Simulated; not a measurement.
# Br, PBE0: a self-consistent calculation at fixed positions

Program: an electronic-structure code (development build), plane waves with its own PAW datasets. The cell is a known structure type with other elements put in, at an estimated volume. It was generated, and needn't be a real material.

## Input

Lengths are in Å, energies in eV and positions fractional. Keys for the starting density, mixing and convergence are left out.

```yaml
crystal:
  lattice:
    - [0.0, 2.513124, 2.513124]
    - [2.513124, 0.0, 2.513124]
    - [2.513124, 2.513124, 0.0]
  atoms:
    - { symbol: Br, position: [0.0, 0.0, 0.0] }
kpoints:
  mp_grid: { grid: [4, 4, 4], shift: [0, 0, 0] }
magnetization:
  spin_polarized: false
scf:
  occupations: { method: cold, width: 0.255 }
hamiltonian:
  pseudopotentials: { kind: paw }
  xc: pbe0
basis:
  ecutwfc: 420
```

## Result

The hybrid ran on the mesh above. Its free energy and density were then corrected to a 6×6×6 mesh, by adding the change that a PBE run showed between the two meshes.

- Free energy: -2783.6562 eV per cell, -2783.6562 eV per atom (its zero depends on the PAW datasets)
- Valence electrons: 7
- k-points at the start of the run: 8
- Spin: not polarised

Electrons near each atom are the smooth valence density's integral over a sphere (radii in Å: Br 1.40). The spheres may overlap, only waves up to 11 Å⁻¹ are summed, and the values aren't ionic charges.

| Atom | Electrons |
|---|---|
| Br 1 | 5.69 |

Long-wave Fourier components of the smooth valence density, as its integral over the cell times exp(-iG·r), in electrons:

| h k l | d, Å | Re | Im |
|---|---|---|---|
| 0 0 1 | 2.902 | 2.56 | 0.00 |
| 0 1 0 | 2.902 | 2.56 | 0.00 |
| 1 0 0 | 2.902 | 2.56 | 0.00 |
| 1 1 1 | 2.902 | 2.56 | 0.00 |
| 0 1 1 | 2.513 | 1.81 | 0.00 |
| 1 0 1 | 2.513 | 1.81 | 0.00 |
| 1 1 0 | 2.513 | 1.81 | 0.00 |
| 0 1 -1 | 1.777 | 0.32 | 0.00 |
| 1 0 -1 | 1.777 | 0.32 | 0.00 |
| 1 1 2 | 1.777 | 0.32 | 0.00 |
| 1 -1 0 | 1.777 | 0.32 | 0.00 |
| 1 2 1 | 1.777 | 0.32 | 0.00 |
| 2 1 1 | 1.777 | 0.32 | 0.00 |
| 0 1 2 | 1.516 | -0.08 | 0.00 |

This state isn't known to be the ground state.
